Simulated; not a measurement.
# NiZr7O16, PBE: a self-consistent calculation at fixed positions

Program: an electronic-structure code (development build), plane waves with its own PAW datasets. The cell is a crystal's, with a point defect. It was generated, and needn't be a real material.

## Input

Lengths are in Å, energies in eV and positions fractional. Keys for the starting density, mixing and convergence are left out.

```yaml
crystal:
  lattice:
    - [0.0, 5.1141331, 5.1141331]
    - [5.1141331, 0.0, 5.1141331]
    - [5.1141331, 5.1141331, 0.0]
  atoms:
    - { symbol: Ni, position: [0.0, 0.0, 0.0], spin: 2.0 }
    - { symbol: Zr, position: [0.0, 0.0, 0.5] }
    - { symbol: Zr, position: [0.0, 0.5, 0.0] }
    - { symbol: Zr, position: [0.0, 0.5, 0.5] }
    - { symbol: Zr, position: [0.5, 0.0, 0.0] }
    - { symbol: Zr, position: [0.5, 0.0, 0.5] }
    - { symbol: Zr, position: [0.5, 0.5, 0.0] }
    - { symbol: Zr, position: [0.5, 0.5, 0.5] }
    - { symbol: O, position: [0.129314359, 0.129314359, 0.129314359] }
    - { symbol: O, position: [0.129314359, 0.129314359, 0.612056922] }
    - { symbol: O, position: [0.129314359, 0.612056922, 0.129314359] }
    - { symbol: O, position: [0.125, 0.625, 0.625] }
    - { symbol: O, position: [0.612056922, 0.129314359, 0.129314359] }
    - { symbol: O, position: [0.625, 0.125, 0.625] }
    - { symbol: O, position: [0.625, 0.625, 0.125] }
    - { symbol: O, position: [0.625, 0.625, 0.625] }
    - { symbol: O, position: [0.375, 0.375, 0.375] }
    - { symbol: O, position: [0.375, 0.375, 0.875] }
    - { symbol: O, position: [0.375, 0.875, 0.375] }
    - { symbol: O, position: [0.387943078, 0.870685641, 0.870685641] }
    - { symbol: O, position: [0.875, 0.375, 0.375] }
    - { symbol: O, position: [0.870685641, 0.387943078, 0.870685641] }
    - { symbol: O, position: [0.870685641, 0.870685641, 0.387943078] }
    - { symbol: O, position: [0.870685641, 0.870685641, 0.870685641] }
kpoints:
  mp_grid: { grid: [3, 3, 3], shift: [0.0, 0.0, 0.0] }
magnetization:
  spin_polarized: true
scf:
  occupations: { method: fermi_dirac }
hamiltonian:
  pseudopotentials: { kind: paw }
  xc: pbe
basis:
  ecutwfc: 420
total_charge: -2
```

## Result

- Free energy: -44211.6581 eV per cell, -1842.1524 eV per atom (its zero depends on the PAW datasets)
- Energy extrapolated to zero smearing: -44211.6040 eV per cell
- Valence electrons: 200
- k-points at the start of the run: 14 (the crystal's symmetry wasn't imposed)
- Spin: collinear
- Total spin moment of the cell: about 2.0 μB

Electrons near each atom are the smooth valence density's integral over a sphere (radii in Å: Ni 1.38, Zr 1.40, O 0.95). The spheres may overlap, only waves up to 11 Å⁻¹ are summed, and the values aren't ionic charges. The spin moments are the program's own, from other spheres that don't overlap.

| Atom | Electrons | Spin moment, μB |
|---|---|---|
| Ni 1 | 17.06 | 1.56 |
| Zr 2 | 10.25 | 0.00 |
| Zr 3 | 10.25 | 0.00 |
| Zr 4 | 10.25 | 0.00 |
| Zr 5 | 10.25 | 0.00 |
| Zr 6 | 10.25 | 0.00 |
| Zr 7 | 10.25 | 0.00 |
| Zr 8 | 10.21 | 0.00 |
| O 9 | 5.76 | 0.05 |
| O 10 | 5.76 | 0.05 |
| O 11 | 5.77 | 0.02 |
| O 12 | 5.82 | 0.00 |
| O 13 | 5.76 | 0.05 |
| O 14 | 5.82 | 0.01 |
| O 15 | 5.82 | 0.00 |
| O 16 | 5.82 | 0.00 |
| O 17 | 5.82 | 0.00 |
| O 18 | 5.82 | 0.00 |
| O 19 | 5.82 | 0.01 |
| O 20 | 5.76 | 0.05 |
| O 21 | 5.82 | 0.00 |
| O 22 | 5.77 | 0.02 |
| O 23 | 5.76 | 0.05 |
| O 24 | 5.76 | 0.05 |

Long-wave Fourier components of the smooth valence density, as its integral over the cell times exp(-iG·r), in electrons:

| h k l | d, Å | Re | Im |
|---|---|---|---|
| 0 0 1 | 5.905 | 5.71 | 0.00 |
| 0 1 0 | 5.905 | 5.68 | 0.00 |
| 1 0 0 | 5.905 | 5.71 | 0.00 |
| 1 1 1 | 5.905 | 5.71 | 0.00 |
| 0 1 1 | 5.114 | 4.67 | 0.00 |
| 1 0 1 | 5.114 | 4.67 | 0.00 |
| 1 1 0 | 5.114 | 4.67 | 0.00 |
| 0 1 -1 | 3.616 | 7.65 | 0.00 |
| 1 0 -1 | 3.616 | 7.69 | 0.00 |
| 1 1 2 | 3.616 | 7.69 | 0.00 |
| 1 2 1 | 3.616 | 7.65 | 0.00 |
| 1 -1 0 | 3.616 | 7.65 | 0.00 |
| 2 1 1 | 3.616 | 7.69 | 0.00 |
| 0 1 2 | 3.084 | 7.36 | 0.00 |

This state isn't known to be the ground state.
